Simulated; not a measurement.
# NiRu, a composed functional: a self-consistent calculation at fixed positions

Program: an electronic-structure code (development build), plane waves with its own PAW datasets. The cell is a known structure type with other elements put in, at an estimated volume. It was generated, and needn't be a real material.

## Input

Lengths are in Å, energies in eV and positions fractional. Keys for the starting density, mixing and convergence are left out.

```yaml
crystal:
  lattice:
    - [2.8099703, 0.0, 0.0]
    - [0.0, 2.8099703, 0.0]
    - [0.0, 0.0, 3.16590009]
  atoms:
    - { symbol: Ni, position: [0.0, 0.0, 0.0] }
    - { symbol: Ru, position: [0.5, 0.5, 0.5] }
kpoints:
  mp_grid: { grid: [6, 6, 6], shift: [0.0, 0.0, 0.5] }
magnetization:
  spin_polarized: false
scf:
  occupations: { method: fermi_dirac, width: 0.0221 }
  lower_state_search: "off"
hamiltonian:
  pseudopotentials: { kind: paw }
  xc: { exchange: { rpbe: 0.67, slater: 0.33 }, correlation: pbesol }
basis:
  ecutwfc: 420
```

## Result

- Free energy: -11651.5933 eV per cell, -5825.7966 eV per atom (its zero depends on the PAW datasets)
- Energy extrapolated to zero smearing: -11651.5897 eV per cell
- Valence electrons: 34
- k-points at the start of the run: 30
- Spin: not polarised

Electrons near each atom are the smooth valence density's integral over a sphere (radii in Å: Ni 1.38, Ru 1.40). The spheres may overlap, only waves up to 11 Å⁻¹ are summed, and the values aren't ionic charges.

| Atom | Electrons |
|---|---|
| Ni 1 | 18.02 |
| Ru 2 | 15.29 |

Long-wave Fourier components of the smooth valence density, as its integral over the cell times exp(-iG·r), in electrons:

| h k l | d, Å | Re | Im |
|---|---|---|---|
| 0 0 1 | 3.166 | 3.86 | 0.00 |
| 0 1 0 | 2.810 | 4.13 | 0.00 |
| 1 0 0 | 2.810 | 4.13 | 0.00 |
| 0 1 1 | 2.102 | 17.1 | 0.00 |
| 0 1 -1 | 2.102 | 17.1 | 0.00 |
| 1 0 1 | 2.102 | 17.1 | 0.00 |
| 1 0 -1 | 2.102 | 17.1 | 0.00 |
| 1 1 0 | 1.987 | 16.0 | 0.00 |
| 1 -1 0 | 1.987 | 16.0 | 0.00 |
| 1 1 1 | 1.683 | 4.76 | 0.00 |
| 1 1 -1 | 1.683 | 4.76 | 0.00 |
| 1 -1 1 | 1.683 | 4.76 | 0.00 |
| 1 -1 -1 | 1.683 | 4.76 | 0.00 |
| 0 0 2 | 1.583 | 11.9 | 0.00 |

This state isn't known to be the ground state.
